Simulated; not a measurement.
# Li2Rh2Sn8, a composed functional: a self-consistent calculation at fixed positions

Program: an electronic-structure code (development build), plane waves with its own PAW datasets. The cell is strained, with displaced atoms. It was generated, and needn't be a real material.

## Input

Lengths are in Å, energies in eV and positions fractional. Keys for the starting density, mixing and convergence are left out.

```yaml
crystal:
  lattice:
    - [0.043203, 6.652442, -0.173247]
    - [6.662159, 0.043203, -0.006886]
    - [3.358621, 3.497261, -5.701947]
  atoms:
    - { symbol: Li, position: [0.030181, 0.051749, 0.99922] }
    - { symbol: Li, position: [0.459984, 0.445979, 0.027819] }
    - { symbol: Rh, position: [0.204449, 0.195374, 0.532065] }
    - { symbol: Rh, position: [0.789774, 0.740493, 0.507637] }
    - { symbol: Sn, position: [0.715685, 0.553346, 0.187063] }
    - { symbol: Sn, position: [0.467476, 0.032221, 0.299575] }
    - { symbol: Sn, position: [0.043696, 0.193952, 0.261921] }
    - { symbol: Sn, position: [0.177589, 0.689448, 0.303805] }
    - { symbol: Sn, position: [0.79807, 0.267827, 0.696204] }
    - { symbol: Sn, position: [0.978269, 0.750521, 0.738435] }
    - { symbol: Sn, position: [0.557755, 0.025214, 0.662619] }
    - { symbol: Sn, position: [0.276406, 0.499252, 0.682647] }
kpoints:
  mp_grid: { grid: [3, 3, 3], shift: [0.5, 0.0, 0.0] }
magnetization:
  spin_polarized: false
scf:
  occupations: { method: fermi_dirac }
  lower_state_search: "off"
hamiltonian:
  pseudopotentials: { kind: paw }
  xc: { exchange: { rpbe: 0.82, pbe: 0.18 }, correlation: lyp }
basis:
  ecutwfc: 420
```

## Result

- Free energy: -61439.6169 eV per cell, -5119.9681 eV per atom (its zero depends on the PAW datasets)
- Energy extrapolated to zero smearing: -61439.5440 eV per cell
- Valence electrons: 152
- k-points at the start of the run: 14
- Spin: not polarised

Electrons near each atom are the smooth valence density's integral over a sphere (radii in Å: Li 1.40, Rh 1.40, Sn 1.40). The spheres may overlap, only waves up to 11 Å⁻¹ are summed, and the values aren't ionic charges.

| Atom | Electrons |
|---|---|
| Li 1 | 2.81 |
| Li 2 | 2.91 |
| Rh 3 | 16.55 |
| Rh 4 | 16.46 |
| Sn 5 | 12.33 |
| Sn 6 | 12.45 |
| Sn 7 | 12.45 |
| Sn 8 | 12.49 |
| Sn 9 | 12.55 |
| Sn 10 | 12.65 |
| Sn 11 | 12.46 |
| Sn 12 | 12.40 |

Long-wave Fourier components of the smooth valence density, as its integral over the cell times exp(-iG·r), in electrons:

| h k l | d, Å | Re | Im |
|---|---|---|---|
| 1 0 1 | 5.853 | -11.2 | 8.48 |
| 0 1 1 | 5.731 | -7.94 | -0.62 |
| 0 1 0 | 5.723 | 2.83 | -1.25 |
| 0 0 1 | 5.606 | -43.8 | 1.99 |
| 1 0 0 | 5.589 | 12.5 | -0.20 |
| 1 1 1 | 4.735 | -2.43 | -4.95 |
| 1 -1 0 | 4.675 | 5.19 | -6.31 |
| 1 1 2 | 3.688 | -19.8 | -3.69 |
| 1 -1 1 | 3.655 | -11.6 | -6.55 |
| 1 1 0 | 3.550 | -21.1 | 2.91 |
| 1 -1 -1 | 3.529 | 0.68 | 1.67 |
| 1 0 2 | 3.333 | 7.73 | 5.34 |
| 0 2 1 | 3.331 | 4.06 | 5.14 |
| 2 0 1 | 3.322 | 5.95 | -4.84 |

This state isn't known to be the ground state.
